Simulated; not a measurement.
# Ca4OSb2Bi2In2, a composed functional: a self-consistent calculation at fixed positions

Program: an electronic-structure code (development build), plane waves with its own PAW datasets. The cell is a stack of two films. It was generated, and needn't be a real material.

## Input

Lengths are in Å, energies in eV and positions fractional. Keys for the starting density, mixing and convergence are left out.

```yaml
crystal:
  lattice:
    - [4.82512, 0.01375, 0.003101]
    - [0.013548, 4.760194, 4.3e-05]
    - [0.008981, 0.000126, 13.979272]
  atoms:
    - { symbol: Ca, position: [0.875999, 0.028953, 0.475407] }
    - { symbol: Ca, position: [0.358679, 0.55259, 0.478162] }
    - { symbol: Ca, position: [0.36967, 0.031877, 0.116842] }
    - { symbol: Ca, position: [0.861092, 0.554124, 0.289436] }
    - { symbol: O, position: [0.851704, 0.529355, 0.486175] }
    - { symbol: Sb, position: [0.354314, 0.072134, 0.322622] }
    - { symbol: Sb, position: [0.85361, 0.541627, 0.074206] }
    - { symbol: Bi, position: [0.020525, 0.200632, 0.875968] }
    - { symbol: Bi, position: [0.544944, 0.414203, 0.688983] }
    - { symbol: In, position: [0.531234, 0.802834, 0.883752] }
    - { symbol: In, position: [0.028791, 0.821916, 0.68942] }
kpoints:
  mp_grid: { grid: [4, 4, 2], shift: [0.0, 0.5, 0.5] }
magnetization:
  spin_polarized: false
scf:
  occupations: { method: fermi_dirac }
  lower_state_search: "off"
hamiltonian:
  pseudopotentials: { kind: paw }
  xc:
    exchange: { pbe: { weight: 1.0, kappa: 0.75, mu: 0.1902 } }
    correlation: pbe
basis:
  ecutwfc: 420
```

## Result

- Free energy: -56554.3673 eV per cell, -5141.3061 eV per atom (its zero depends on the PAW datasets)
- Energy extrapolated to zero smearing: -56554.2866 eV per cell
- Valence electrons: 132
- k-points at the start of the run: 16
- Spin: not polarised

Electrons near each atom are the smooth valence density's integral over a sphere (radii in Å: Ca 1.40, O 0.95, Sb 1.40, Bi 1.40, In 1.40). The spheres may overlap, only waves up to 11 Å⁻¹ are summed, and the values aren't ionic charges.

| Atom | Electrons |
|---|---|
| Ca 1 | 8.52 |
| Ca 2 | 8.53 |
| Ca 3 | 8.38 |
| Ca 4 | 8.40 |
| O 5 | 5.57 |
| Sb 6 | 13.27 |
| Sb 7 | 13.10 |
| Bi 8 | 12.76 |
| Bi 9 | 12.81 |
| In 10 | 11.34 |
| In 11 | 11.38 |

Long-wave Fourier components of the smooth valence density, as its integral over the cell times exp(-iG·r), in electrons:

| h k l | d, Å | Re | Im |
|---|---|---|---|
| 0 0 1 | 13.979 | -3.97 | 5.01 |
| 0 0 2 | 6.990 | -1.07 | 8.75 |
| 1 0 0 | 4.825 | 3.90 | 6.00 |
| 0 1 0 | 4.760 | -4.16 | 3.12 |
| 0 0 3 | 4.660 | 1.30 | -10.1 |
| 1 0 1 | 4.563 | -1.72 | 5.22 |
| 1 0 -1 | 4.559 | 5.02 | 1.25 |
| 0 1 1 | 4.506 | 0.50 | -2.77 |
| 0 1 -1 | 4.506 | 7.70 | 1.98 |
| 1 0 2 | 3.973 | 12.8 | 6.75 |
| 1 0 -2 | 3.968 | 0.80 | 9.85 |
| 0 1 2 | 3.934 | -0.86 | 18.2 |
| 0 1 -2 | 3.934 | -13.4 | -12.3 |
| 0 0 4 | 3.495 | -9.90 | 2.65 |

This state isn't known to be the ground state.
